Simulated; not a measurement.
# Yb2Ge4Al4, r2SCAN: a self-consistent calculation at fixed positions

Program: an electronic-structure code (development build), plane waves with its own PAW datasets. The cell is strained, with displaced atoms. It was generated, and needn't be a real material.

## Input

Lengths are in Å, energies in eV and positions fractional. Keys for the starting density, mixing and convergence are left out.

```yaml
crystal:
  lattice:
    - [6.433004, 3.843865, 0.085694]
    - [-2.041855, 3.666365, 0.027172]
    - [0.049496, 0.081651, 7.331244]
  atoms:
    - { symbol: Yb, position: [0.978482, 0.999251, 0.002705] }
    - { symbol: Yb, position: [0.514178, 0.501854, 0.982609] }
    - { symbol: Ge, position: [0.160176, 0.456754, 0.287798] }
    - { symbol: Ge, position: [0.691292, 0.048421, 0.225936] }
    - { symbol: Ge, position: [0.33257, 0.979901, 0.752984] }
    - { symbol: Ge, position: [0.839919, 0.450141, 0.766151] }
    - { symbol: Al, position: [0.153616, 0.49595, 0.628241] }
    - { symbol: Al, position: [0.659056, 0.051739, 0.643892] }
    - { symbol: Al, position: [0.356861, 0.998269, 0.369273] }
    - { symbol: Al, position: [0.841028, 0.527611, 0.368274] }
kpoints:
  mp_grid: { grid: [3, 4, 3], shift: [0.0, 0.5, 0.5] }
magnetization:
  spin_polarized: false
scf:
  occupations: { method: fermi_dirac }
  lower_state_search: standard
hamiltonian:
  pseudopotentials: { kind: paw }
  xc: r2scan
basis:
  ecutwfc: 500
```

## Result

- Free energy: -46988.1625 eV per cell, -4698.8163 eV per atom (its zero depends on the PAW datasets)
- Energy extrapolated to zero smearing: -46988.0743 eV per cell
- Valence electrons: 116
- k-points at the start of the run: 18
- Spin: not polarised

Electrons near each atom are the smooth valence density's integral over a sphere (radii in Å: Yb 1.40, Ge 1.40, Al 1.40). The spheres may overlap, only waves up to 11 Å⁻¹ are summed, and the values aren't ionic charges.

| Atom | Electrons |
|---|---|
| Yb 1 | 22.06 |
| Yb 2 | 21.99 |
| Ge 3 | 13.15 |
| Ge 4 | 13.12 |
| Ge 5 | 13.07 |
| Ge 6 | 13.21 |
| Al 7 | 2.02 |
| Al 8 | 1.95 |
| Al 9 | 1.88 |
| Al 10 | 1.98 |

Long-wave Fourier components of the smooth valence density, as its integral over the cell times exp(-iG·r), in electrons:

| h k l | d, Å | Re | Im |
|---|---|---|---|
| 1 0 0 | 7.489 | 2.57 | 5.97 |
| 0 0 1 | 7.329 | 38.5 | 2.58 |
| 1 0 1 | 5.298 | -0.29 | 5.60 |
| 1 0 -1 | 5.180 | -3.03 | 13.8 |
| 0 1 0 | 4.194 | 0.30 | -8.51 |
| 2 0 0 | 3.744 | 11.4 | 3.78 |
| 1 1 0 | 3.708 | 18.8 | -1.51 |
| 0 0 2 | 3.665 | -5.86 | 7.72 |
| 0 1 1 | 3.660 | -0.31 | -1.62 |
| 0 1 -1 | 3.621 | 7.05 | 2.14 |
| 1 -1 0 | 3.613 | 9.41 | 4.05 |
| 2 0 1 | 3.365 | 2.04 | 7.61 |
| 1 1 1 | 3.338 | 71.8 | 2.78 |
| 1 0 2 | 3.321 | 3.85 | 2.83 |

This state isn't known to be the ground state.
